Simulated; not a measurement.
# Se8Sr4Ge2, PBE: a self-consistent calculation at fixed positions

Program: an electronic-structure code (development build), plane waves with its own PAW datasets. The cell is a slab in vacuum. It was generated, and needn't be a real material.

## Input

Lengths are in Å, energies in eV and positions fractional. Keys for the starting density, mixing and convergence are left out.

```yaml
crystal:
  lattice:
    - [6.228451, 0.0, 0.0]
    - [-1.58096, -11.965933, 0.0]
    - [0.0, 0.0, 20.3980251]
  atoms:
    - { symbol: Se, position: [0.522347, 0.633116, 0.44316912] }
    - { symbol: Se, position: [0.938365, 0.656048, 0.56521139] }
    - { symbol: Se, position: [0.388438, 0.170072, 0.58329299] }
    - { symbol: Se, position: [0.128539, 0.086947, 0.4311403] }
    - { symbol: Sr, position: [0.593703, 0.446539, 0.56103073] }
    - { symbol: Sr, position: [0.263293, 0.922826, 0.51972309] }
    - { symbol: Se, position: [0.607364, 0.311437, 0.4459901] }
    - { symbol: Se, position: [0.722623, 0.907853, 0.53147258] }
    - { symbol: Ge, position: [0.290481, 0.285023, 0.41670701] }
    - { symbol: Ge, position: [0.721554, 0.804479, 0.44391612] }
    - { symbol: Se, position: [0.210437, 0.366805, 0.50567715] }
    - { symbol: Se, position: [0.086031, 0.772573, 0.41691597] }
    - { symbol: Sr, position: [0.880082, 0.155687, 0.55071129] }
    - { symbol: Sr, position: [0.941136, 0.539215, 0.41866798] }
kpoints:
  mp_grid: { grid: [3, 2, 1], shift: [0.5, 0.0, 0.0] }
magnetization:
  spin_polarized: false
scf:
  occupations: { method: fermi_dirac }
  lower_state_search: "off"
hamiltonian:
  pseudopotentials: { kind: paw }
  xc: pbe
efield:
  axis: 3
  dipole_correction: true
basis:
  ecutwfc: 420
```

## Result

- Free energy: -66527.4543 eV per cell, -4751.9610 eV per atom (its zero depends on the PAW datasets)
- Energy extrapolated to zero smearing: -66527.2879 eV per cell
- Valence electrons: 196
- k-points at the start of the run: 4
- Spin: not polarised

Electrons near each atom are the smooth valence density's integral over a sphere (radii in Å: Se 1.40, Sr 1.40, Ge 1.40). The spheres may overlap, only waves up to 11 Å⁻¹ are summed, and the values aren't ionic charges.

| Atom | Electrons |
|---|---|
| Se 1 | 15.05 |
| Se 2 | 14.83 |
| Se 3 | 14.91 |
| Se 4 | 15.00 |
| Sr 5 | 8.09 |
| Sr 6 | 8.06 |
| Se 7 | 15.40 |
| Se 8 | 15.23 |
| Ge 9 | 13.56 |
| Ge 10 | 13.16 |
| Se 11 | 15.30 |
| Se 12 | 15.03 |
| Sr 13 | 8.01 |
| Sr 14 | 8.02 |

Long-wave Fourier components of the smooth valence density, as its integral over the cell times exp(-iG·r), in electrons:

| h k l | d, Å | Re | Im |
|---|---|---|---|
| 0 0 1 | 20.398 | -179 | -16.0 |
| 0 1 0 | 11.966 | -1.94 | -3.92 |
| 0 1 1 | 10.321 | 7.18 | 8.03 |
| 0 1 -1 | 10.321 | -4.12 | -1.62 |
| 0 0 2 | 10.199 | 134 | 27.3 |
| 0 1 2 | 7.762 | -9.56 | -9.88 |
| 0 1 -2 | 7.762 | 8.67 | 6.97 |
| 0 0 3 | 6.799 | -73.1 | -30.9 |
| 1 0 0 | 6.175 | 0.68 | -5.76 |
| 0 2 0 | 5.983 | -34.7 | 1.94 |
| 0 1 3 | 5.912 | 8.28 | 9.74 |
| 0 1 -3 | 5.912 | -10.1 | -10.5 |
| 1 0 1 | 5.910 | -6.73 | -0.19 |
| 1 0 -1 | 5.910 | 6.95 | 7.90 |

This state isn't known to be the ground state.
